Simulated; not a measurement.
# EuS2Rb, a composed functional: a self-consistent calculation at fixed positions

Program: an electronic-structure code (development build), plane waves with its own PAW datasets. The cell matches entry 4030795 of the Crystallography Open Database, at 1.030 times its volume per atom.

## Input

Lengths are in Å, energies in eV and positions fractional. Keys for the starting density, mixing and convergence are left out.

```yaml
crystal:
  lattice:
    - [2.08305842, 1.2026507, 7.70418602]
    - [-2.08305842, 1.2026507, 7.70418602]
    - [0.0, -2.4053115, 7.70418602]
  atoms:
    - { symbol: Eu, position: [0.5, 0.5, 0.5], spin: 7.0 }
    - { symbol: S, position: [0.2319, 0.2319, 0.2319], spin: 0.0 }
    - { symbol: S, position: [0.7681, 0.7681, 0.7681], spin: 0.0 }
    - { symbol: Rb, position: [0.0, 0.0, 0.0], spin: 0.0 }
kpoints:
  mp_grid: { grid: [3, 3, 3], shift: [0, 0, 0] }
magnetization:
  spin_polarized: true
scf:
  occupations: { method: fermi_dirac }
hamiltonian:
  pseudopotentials: { kind: paw }
  xc:
    exchange: pbe
    correlation: pbe
    exx: { coeff: 0.145, omega: 0.239 }
basis:
  ecutwfc: 420
```

## Result

The hybrid ran on the mesh above. Its free energy and density were then corrected to a 5×5×5 mesh, by adding the change that a PBE run showed between the two meshes.

- Free energy: -13847.6240 eV per cell, -3461.9060 eV per atom (its zero depends on the PAW datasets)
- Valence electrons: 38
- k-points at the start of the run: 6
- Spin: collinear
- Total spin moment of the cell: about 6.0 μB

Electrons near each atom are the smooth valence density's integral over a sphere (radii in Å: Eu 1.40, S 1.32, Rb 1.40). The spheres may overlap, only waves up to 11 Å⁻¹ are summed, and the values aren't ionic charges. The spin moments are the program's own, from other spheres that don't overlap.

| Atom | Electrons | Spin moment, μB |
|---|---|---|
| Eu 1 | 14.62 | 6.25 |
| S 2 | 5.35 | -0.14 |
| S 3 | 5.35 | -0.14 |
| Rb 4 | 7.47 | -0.01 |

Long-wave Fourier components of the smooth valence density, as its integral over the cell times exp(-iG·r), in electrons:

| h k l | d, Å | Re | Im |
|---|---|---|---|
| 1 1 1 | 7.704 | -11.1 | 0.00 |
| 2 2 2 | 3.852 | 11.0 | 0.00 |
| 0 0 1 | 3.565 | -5.04 | 0.00 |
| 0 1 0 | 3.565 | -5.04 | 0.00 |
| 1 0 0 | 3.565 | -5.04 | 0.00 |
| 1 0 1 | 3.444 | 9.10 | 0.00 |
| 1 1 0 | 3.444 | 9.10 | 0.00 |
| 0 1 1 | 3.444 | 9.10 | 0.00 |
| 1 1 2 | 3.060 | 19.1 | 0.00 |
| 1 2 1 | 3.060 | 19.1 | 0.00 |
| 2 1 1 | 3.060 | 19.1 | 0.00 |
| 1 2 2 | 2.844 | -2.64 | 0.00 |
| 2 1 2 | 2.844 | -2.64 | 0.00 |
| 2 2 1 | 2.844 | -2.64 | 0.00 |

This state isn't known to be the ground state.
